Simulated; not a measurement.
# H2Te6, a composed functional: a self-consistent calculation at fixed positions

Program: an electronic-structure code (development build), plane waves with its own PAW datasets. The cell is a known structure type with other elements put in, at an estimated volume, with no exact symmetry. It was generated, and needn't be a real material.

## Input

Lengths are in Å, energies in eV and positions fractional. Keys for the starting density, mixing and convergence are left out.

```yaml
crystal:
  lattice:
    - [3.23175883, 5.60128174, 0.00266973]
    - [-3.24359664, 5.60811617, -0.00856732]
    - [0.01029129, -0.00311881, 5.93619233]
  atoms:
    - { symbol: H, position: [0.97083, 0.013205, 0.979976] }
    - { symbol: H, position: [0.025318, 0.001148, 0.520833] }
    - { symbol: Te, position: [0.310178, 0.682001, 0.249559] }
    - { symbol: Te, position: [0.34496, 0.993043, 0.765719] }
    - { symbol: Te, position: [0.003973, 0.31835, 0.243474] }
    - { symbol: Te, position: [0.679137, 0.305732, 0.743107] }
    - { symbol: Te, position: [0.692069, 0.982865, 0.256112] }
    - { symbol: Te, position: [0.999733, 0.677324, 0.737433] }
kpoints:
  mp_grid: { grid: [2, 2, 2], shift: [0, 0, 0] }
magnetization:
  spin_polarized: false
scf:
  occupations: { method: fermi_dirac, width: 0.0251 }
hamiltonian:
  pseudopotentials: { kind: paw }
  xc:
    exchange: pbe
    correlation: pbe
    exx: { coeff: 0.351, omega: 0.291 }
basis:
  ecutwfc: 420
```

## Result

The hybrid ran on the mesh above. Its free energy and density were then corrected to a 3×3×3 mesh, by adding the change that a PBE run showed between the two meshes.

- Free energy: -41939.9731 eV per cell, -5242.4966 eV per atom (its zero depends on the PAW datasets)
- Valence electrons: 98
- k-points at the start of the run: 8
- Spin: not polarised

Electrons near each atom are the smooth valence density's integral over a sphere (radii in Å: H 0.66, Te 1.40). The spheres may overlap, only waves up to 11 Å⁻¹ are summed, and the values aren't ionic charges.

| Atom | Electrons |
|---|---|
| H 1 | 0.47 |
| H 2 | 0.46 |
| Te 3 | 13.76 |
| Te 4 | 13.76 |
| Te 5 | 13.77 |
| Te 6 | 13.77 |
| Te 7 | 13.76 |
| Te 8 | 13.77 |

Long-wave Fourier components of the smooth valence density, as its integral over the cell times exp(-iG·r), in electrons:

| h k l | d, Å | Re | Im |
|---|---|---|---|
| 0 0 1 | 5.936 | -0.25 | 0.11 |
| 0 1 0 | 5.612 | 6.71 | 1.39 |
| 1 1 0 | 5.605 | 3.40 | 2.35 |
| 1 0 0 | 5.602 | 5.42 | 0.78 |
| 0 1 -1 | 4.085 | -0.20 | -1.57 |
| 1 0 1 | 4.079 | -1.88 | -4.49 |
| 1 1 -1 | 4.077 | 0.49 | -1.78 |
| 1 1 1 | 4.073 | -1.82 | -3.13 |
| 0 1 1 | 4.071 | 2.31 | -0.02 |
| 1 0 -1 | 4.069 | 0.44 | 1.32 |
| 1 2 0 | 3.239 | -28.2 | -1.41 |
| 1 -1 0 | 3.238 | -29.1 | 1.99 |
| 2 1 0 | 3.233 | -26.6 | 0.93 |
| 0 0 2 | 2.968 | -53.7 | -0.54 |

This state isn't known to be the ground state.
